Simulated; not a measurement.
# In4S7SeMn2, a composed functional: a self-consistent calculation at fixed positions

Program: an electronic-structure code (development build), plane waves with its own PAW datasets. The cell is a crystal's, with a point defect. It was generated, and needn't be a real material.

## Input

Lengths are in Å, energies in eV and positions fractional. Keys for the starting density, mixing and convergence are left out.

```yaml
crystal:
  lattice:
    - [-0.073359, 5.270044, 5.437207]
    - [5.523949, -0.14488, 5.508729]
    - [5.334741, 5.152357, 0.044328]
  atoms:
    - { symbol: In, position: [0.604763, 0.58979, 0.680033] }
    - { symbol: In, position: [0.10079, 0.639615, 0.642189] }
    - { symbol: In, position: [0.558287, 0.632291, 0.161904] }
    - { symbol: In, position: [0.621641, 0.103357, 0.649219] }
    - { symbol: S, position: [0.406329, 0.37665, 0.383592] }
    - { symbol: S, position: [0.363858, 0.859825, 0.876195] }
    - { symbol: S, position: [0.387665, 0.374471, 0.871918] }
    - { symbol: S, position: [0.873663, 0.390651, 0.871054] }
    - { symbol: S, position: [0.860536, 0.39914, 0.334358] }
    - { symbol: Se, position: [0.787897, 0.869765, 0.913313] }
    - { symbol: S, position: [0.389042, 0.86093, 0.340585] }
    - { symbol: S, position: [0.870518, 0.849331, 0.433199] }
    - { symbol: Mn, position: [0.043335, 0.009894, 0.00331] }
    - { symbol: Mn, position: [0.262266, 0.267638, 0.236453] }
kpoints:
  mp_grid: { grid: [3, 3, 3], shift: [0.5, 0.5, 0.5] }
magnetization:
  spin_polarized: false
scf:
  occupations: { method: fermi_dirac }
  lower_state_search: "off"
hamiltonian:
  pseudopotentials: { kind: paw }
  xc: { exchange: { b88: 0.2, rpw86: 0.8 }, correlation: pbe }
basis:
  ecutwfc: 420
```

## Result

- Free energy: -42296.1922 eV per cell, -3021.1566 eV per atom (its zero depends on the PAW datasets)
- Energy extrapolated to zero smearing: -42295.8681 eV per cell
- Valence electrons: 140
- k-points at the start of the run: 14
- Spin: not polarised

Electrons near each atom are the smooth valence density's integral over a sphere (radii in Å: In 1.40, S 1.32, Se 1.40, Mn 1.40). The spheres may overlap, only waves up to 11 Å⁻¹ are summed, and the values aren't ionic charges.

| Atom | Electrons |
|---|---|
| In 1 | 11.51 |
| In 2 | 11.49 |
| In 3 | 11.88 |
| In 4 | 11.59 |
| S 5 | 5.46 |
| S 6 | 5.57 |
| S 7 | 5.47 |
| S 8 | 5.36 |
| S 9 | 5.23 |
| Se 10 | 15.23 |
| S 11 | 5.40 |
| S 12 | 5.39 |
| Mn 13 | 14.31 |
| Mn 14 | 14.19 |

Long-wave Fourier components of the smooth valence density, as its integral over the cell times exp(-iG·r), in electrons:

| h k l | d, Å | Re | Im |
|---|---|---|---|
| 0 1 0 | 6.389 | 1.06 | 10.9 |
| 1 0 0 | 6.280 | -7.61 | 6.96 |
| 1 1 1 | 6.162 | -12.8 | -7.15 |
| 0 0 1 | 6.097 | 11.6 | 8.60 |
| 0 1 1 | 5.460 | 2.14 | 8.39 |
| 1 1 0 | 5.450 | -2.49 | 6.23 |
| 1 0 1 | 5.279 | -10.4 | 5.28 |
| 1 2 1 | 3.898 | 14.6 | -14.2 |
| 1 -1 0 | 3.891 | 29.8 | 4.13 |
| 1 0 -1 | 3.817 | 29.1 | -0.62 |
| 0 1 -1 | 3.800 | 30.7 | -0.50 |
| 2 1 1 | 3.784 | 15.9 | -16.7 |
| 1 1 2 | 3.706 | 13.9 | 1.95 |
| 0 2 1 | 3.349 | 18.3 | 30.2 |

This state isn't known to be the ground state.
